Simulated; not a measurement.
# ThN, HSE06 with spin-orbit coupling: a self-consistent calculation at fixed positions

Program: an electronic-structure code (development build), plane waves with its own PAW datasets. The cell is a known structure type with other elements put in, then strained and with its atoms displaced. It was generated, and needn't be a real material.

## Input

Lengths are in Å, energies in eV and positions fractional. Keys for the starting density, mixing and convergence are left out.

```yaml
crystal:
  lattice:
    - [0.027418, 2.55463, 2.548256]
    - [2.650701, -0.046348, 2.622022]
    - [2.589254, 2.566949, 0.015099]
  atoms:
    - { symbol: Th, position: [0.004478, 0.994005, 0.98958] }
    - { symbol: "N", position: [0.491778, 0.481084, 0.505024] }
kpoints:
  mp_grid: { grid: [4, 4, 4], shift: [0, 0, 0] }
magnetization:
  noncollinear: true
  spin_orbit: true
scf:
  occupations: { method: gaussian, width: 0.1056 }
hamiltonian:
  pseudopotentials: { kind: paw_fr }
  xc: hse06
basis:
  ecutwfc: 420
```

## Result

The hybrid ran on the mesh above. Its free energy and density were then corrected to a 6×6×6 mesh, by adding the change that a PBE run showed between the two meshes.

- Free energy: -13655.1297 eV per cell, -6827.5649 eV per atom (its zero depends on the PAW datasets)
- Valence electrons: 17
- k-points at the start of the run: 36
- Spin: spinor wavefunctions, with every site's spin moment under 0.01 μB

Electrons near each atom are the smooth valence density's integral over a sphere (radii in Å: Th 1.40, N 1.02). The spheres may overlap, only waves up to 11 Å⁻¹ are summed, and the values aren't ionic charges.

| Atom | Electrons |
|---|---|
| Th 1 | 8.59 |
| N 2 | 4.86 |

Long-wave Fourier components of the smooth valence density, as its integral over the cell times exp(-iG·r), in electrons:

| h k l | d, Å | Re | Im |
|---|---|---|---|
| 0 1 0 | 3.060 | 0.45 | -0.27 |
| 1 1 1 | 2.987 | 0.33 | -0.20 |
| 0 0 1 | 2.965 | 0.27 | 0.35 |
| 1 0 0 | 2.945 | 0.25 | -0.28 |
| 0 1 1 | 2.605 | 5.79 | 0.55 |
| 1 0 1 | 2.583 | 5.70 | 0.16 |
| 1 1 0 | 2.576 | 5.64 | 0.54 |
| 1 2 1 | 1.864 | 2.35 | 0.53 |
| 1 -1 0 | 1.846 | 2.33 | -0.16 |
| 0 1 -1 | 1.845 | 2.30 | 0.25 |
| 1 1 2 | 1.823 | 2.21 | 0.26 |
| 2 1 1 | 1.804 | 2.09 | 0.34 |
| 1 0 -1 | 1.801 | 2.10 | 0.10 |
| 0 2 1 | 1.592 | -1.11 | -0.23 |

This state isn't known to be the ground state.
